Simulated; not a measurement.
# O9BaTa2Sb2, a composed functional: a self-consistent calculation at fixed positions

Program: an electronic-structure code (development build), plane waves with its own PAW datasets. The cell is a known structure type with other elements put in, at an estimated volume. It was generated, and needn't be a real material.

## Input

Lengths are in Å, energies in eV and positions fractional. Keys for the starting density, mixing and convergence are left out.

```yaml
crystal:
  lattice:
    - [0.0, 3.924355, 0.0]
    - [3.924355, 0.0, 0.0]
    - [1.962177, 1.962177, -12.78631]
  atoms:
    - { symbol: O, position: [0.34032, 0.34032, 0.31936] }
    - { symbol: O, position: [0.65968, 0.65968, 0.68064] }
    - { symbol: Ba, position: [0.0, 0.0, 0.0] }
    - { symbol: Ta, position: [0.412, 0.412, 0.176] }
    - { symbol: Ta, position: [0.588, 0.588, 0.824] }
    - { symbol: O, position: [0.5, 0.5, 0.0] }
    - { symbol: O, position: [0.75, 0.25, 0.5] }
    - { symbol: O, position: [0.25, 0.75, 0.5] }
    - { symbol: O, position: [0.92127, 0.42127, 0.15746] }
    - { symbol: O, position: [0.42127, 0.92127, 0.15746] }
    - { symbol: O, position: [0.07873, 0.57873, 0.84254] }
    - { symbol: O, position: [0.57873, 0.07873, 0.84254] }
    - { symbol: Sb, position: [0.20187, 0.20187, 0.59626] }
    - { symbol: Sb, position: [0.79813, 0.79813, 0.40374] }
kpoints:
  mp_grid: { grid: [5, 5, 2], shift: [0.5, 0.5, 0.5] }
magnetization:
  spin_polarized: false
scf:
  occupations: { method: fermi_dirac }
  lower_state_search: "off"
hamiltonian:
  pseudopotentials: { kind: paw }
  xc: { exchange: { rpbe: 0.78, pbe: 0.22 }, correlation: pbe }
basis:
  ecutwfc: 420
```

## Result

- Free energy: -43951.7591 eV per cell, -3139.4114 eV per atom (its zero depends on the PAW datasets)
- Energy extrapolated to zero smearing: -43951.7575 eV per cell
- Valence electrons: 120
- k-points at the start of the run: 15
- Spin: not polarised

Electrons near each atom are the smooth valence density's integral over a sphere (radii in Å: O 0.95, Ba 1.40, Ta 1.40, Sb 1.40). The spheres may overlap, only waves up to 11 Å⁻¹ are summed, and the values aren't ionic charges.

| Atom | Electrons |
|---|---|
| O 1 | 5.71 |
| O 2 | 5.71 |
| Ba 3 | 7.47 |
| Ta 4 | 12.03 |
| Ta 5 | 12.03 |
| O 6 | 5.69 |
| O 7 | 5.61 |
| O 8 | 5.61 |
| O 9 | 5.82 |
| O 10 | 5.82 |
| O 11 | 5.82 |
| O 12 | 5.82 |
| Sb 13 | 12.67 |
| Sb 14 | 12.67 |

Long-wave Fourier components of the smooth valence density, as its integral over the cell times exp(-iG·r), in electrons:

| h k l | d, Å | Re | Im |
|---|---|---|---|
| 0 0 1 | 12.786 | -1.02 | 0.00 |
| 0 0 2 | 6.393 | 4.45 | 0.00 |
| 0 0 3 | 4.262 | -21.9 | 0.00 |
| 0 1 0 | 3.879 | -13.3 | 0.00 |
| 0 1 1 | 3.879 | -13.3 | 0.00 |
| 1 0 0 | 3.879 | -13.3 | 0.00 |
| 1 0 1 | 3.879 | -13.3 | 0.00 |
| 0 1 2 | 3.565 | -4.77 | 0.00 |
| 1 0 2 | 3.565 | -4.77 | 0.00 |
| 0 1 -1 | 3.565 | -4.77 | 0.00 |
| 1 0 -1 | 3.565 | -4.77 | 0.00 |
| 0 0 4 | 3.197 | -14.3 | 0.00 |
| 0 1 3 | 3.113 | 26.6 | 0.00 |
| 1 0 3 | 3.113 | 26.6 | 0.00 |

This state isn't known to be the ground state.
